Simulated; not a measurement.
# NOsCa3, r2SCAN: a self-consistent calculation at fixed positions

Program: an electronic-structure code (development build), plane waves with its own PAW datasets. The cell is a known structure type with other elements put in, at an estimated volume. It was generated, and needn't be a real material.

## Input

Lengths are in Å, energies in eV and positions fractional. Keys for the starting density, mixing and convergence are left out.

```yaml
crystal:
  lattice:
    - [4.62091146, 0.0, 0.0]
    - [0.0, 4.62091146, 0.0]
    - [0.0, 0.0, 4.62091146]
  atoms:
    - { symbol: "N", position: [0.5, 0.5, 0.5] }
    - { symbol: Os, position: [0.0, 0.0, 0.0] }
    - { symbol: Ca, position: [0.0, 0.5, 0.5] }
    - { symbol: Ca, position: [0.5, 0.0, 0.5] }
    - { symbol: Ca, position: [0.5, 0.5, 0.0] }
kpoints:
  mp_grid: { grid: [4, 4, 4], shift: [0.5, 0.5, 0.5] }
magnetization:
  spin_polarized: false
scf:
  occupations: { method: fermi_dirac }
  lower_state_search: "off"
hamiltonian:
  pseudopotentials: { kind: paw }
  xc: r2scan
basis:
  ecutwfc: 500
```

## Result

- Free energy: -17247.0790 eV per cell, -3449.4158 eV per atom (its zero depends on the PAW datasets)
- Energy extrapolated to zero smearing: -17246.9709 eV per cell
- Valence electrons: 51
- k-points at the start of the run: 4
- Spin: not polarised

Electrons near each atom are the smooth valence density's integral over a sphere (radii in Å: N 1.02, Os 1.40, Ca 1.40). The spheres may overlap, only waves up to 11 Å⁻¹ are summed, and the values aren't ionic charges.

| Atom | Electrons |
|---|---|
| N 1 | 4.90 |
| Os 2 | 14.65 |
| Ca 3 | 8.68 |
| Ca 4 | 8.68 |
| Ca 5 | 8.68 |

Long-wave Fourier components of the smooth valence density, as its integral over the cell times exp(-iG·r), in electrons:

| h k l | d, Å | Re | Im |
|---|---|---|---|
| 0 0 1 | 4.621 | 0.55 | 0.00 |
| 0 1 0 | 4.621 | 0.55 | 0.00 |
| 1 0 0 | 4.621 | 0.55 | 0.00 |
| 0 1 1 | 3.268 | 7.79 | 0.00 |
| 0 1 -1 | 3.268 | 7.79 | 0.00 |
| 1 0 1 | 3.268 | 7.79 | 0.00 |
| 1 0 -1 | 3.268 | 7.79 | 0.00 |
| 1 1 0 | 3.268 | 7.79 | 0.00 |
| 1 -1 0 | 3.268 | 7.79 | 0.00 |
| 1 1 1 | 2.668 | 20.0 | 0.00 |
| 1 1 -1 | 2.668 | 20.0 | 0.00 |
| 1 -1 1 | 2.668 | 20.0 | 0.00 |
| 1 -1 -1 | 2.668 | 20.0 | 0.00 |
| 0 0 2 | 2.311 | 22.3 | 0.00 |

This state isn't known to be the ground state.
